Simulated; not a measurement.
# O6Pr2Mo, a composed functional: a self-consistent calculation at fixed positions

Program: an electronic-structure code (development build), plane waves with its own PAW datasets. The cell is a known structure type with other elements put in, at an estimated volume. It was generated, and needn't be a real material.

## Input

Lengths are in Å, energies in eV and positions fractional. Keys for the starting density, mixing and convergence are left out.

```yaml
crystal:
  lattice:
    - [0.0, 4.039875, 0.0]
    - [4.039875, 0.0, 0.0]
    - [2.019938, 2.019938, -7.898949]
  atoms:
    - { symbol: O, position: [0.31, 0.31, 0.88] }
    - { symbol: O, position: [0.69, 0.19, 0.12] }
    - { symbol: O, position: [0.81, 0.81, 0.88] }
    - { symbol: O, position: [0.19, 0.69, 0.12] }
    - { symbol: O, position: [0.75, 0.25, 0.5] }
    - { symbol: O, position: [0.25, 0.75, 0.5] }
    - { symbol: Pr, position: [0.174, 0.174, 0.652] }
    - { symbol: Pr, position: [0.826, 0.826, 0.348] }
    - { symbol: Mo, position: [0.5, 0.5, 0.0] }
kpoints:
  mp_grid: { grid: [5, 5, 3], shift: [0.5, 0.5, 0.0] }
magnetization:
  spin_polarized: false
scf:
  occupations: { method: fermi_dirac }
  lower_state_search: "off"
hamiltonian:
  pseudopotentials: { kind: paw }
  xc:
    exchange: { pbe: { weight: 1.0, kappa: 1.173, mu: 0.1071 } }
    correlation: pbesol
basis:
  ecutwfc: 420
```

## Result

- Free energy: -21902.6083 eV per cell, -2433.6231 eV per atom (its zero depends on the PAW datasets)
- Energy extrapolated to zero smearing: -21902.1533 eV per cell
- Valence electrons: 76
- k-points at the start of the run: 24
- Spin: not polarised

Electrons near each atom are the smooth valence density's integral over a sphere (radii in Å: O 0.95, Pr 1.40, Mo 1.40). The spheres may overlap, only waves up to 11 Å⁻¹ are summed, and the values aren't ionic charges.

| Atom | Electrons |
|---|---|
| O 1 | 5.82 |
| O 2 | 5.82 |
| O 3 | 5.82 |
| O 4 | 5.82 |
| O 5 | 5.67 |
| O 6 | 5.67 |
| Pr 7 | 10.56 |
| Pr 8 | 10.56 |
| Mo 9 | 15.19 |

Long-wave Fourier components of the smooth valence density, as its integral over the cell times exp(-iG·r), in electrons:

| h k l | d, Å | Re | Im |
|---|---|---|---|
| 0 0 1 | 7.899 | 4.81 | 0.00 |
| 0 0 2 | 3.950 | 16.1 | 0.00 |
| 0 1 1 | 3.914 | -2.34 | 0.00 |
| 1 0 1 | 3.914 | -2.34 | 0.00 |
| 0 1 0 | 3.914 | -2.34 | 0.00 |
| 1 0 0 | 3.914 | -2.34 | 0.00 |
| 0 1 2 | 3.205 | -20.2 | 0.00 |
| 0 1 -1 | 3.205 | -20.2 | 0.00 |
| 1 0 2 | 3.205 | -20.2 | 0.00 |
| 1 0 -1 | 3.205 | -20.2 | 0.00 |
| 1 1 1 | 2.857 | 8.91 | 0.00 |
| 1 -1 0 | 2.857 | 8.91 | 0.00 |
| 1 1 0 | 2.686 | 9.57 | 11.5 |
| 1 1 2 | 2.686 | 9.57 | -11.5 |

This state isn't known to be the ground state.
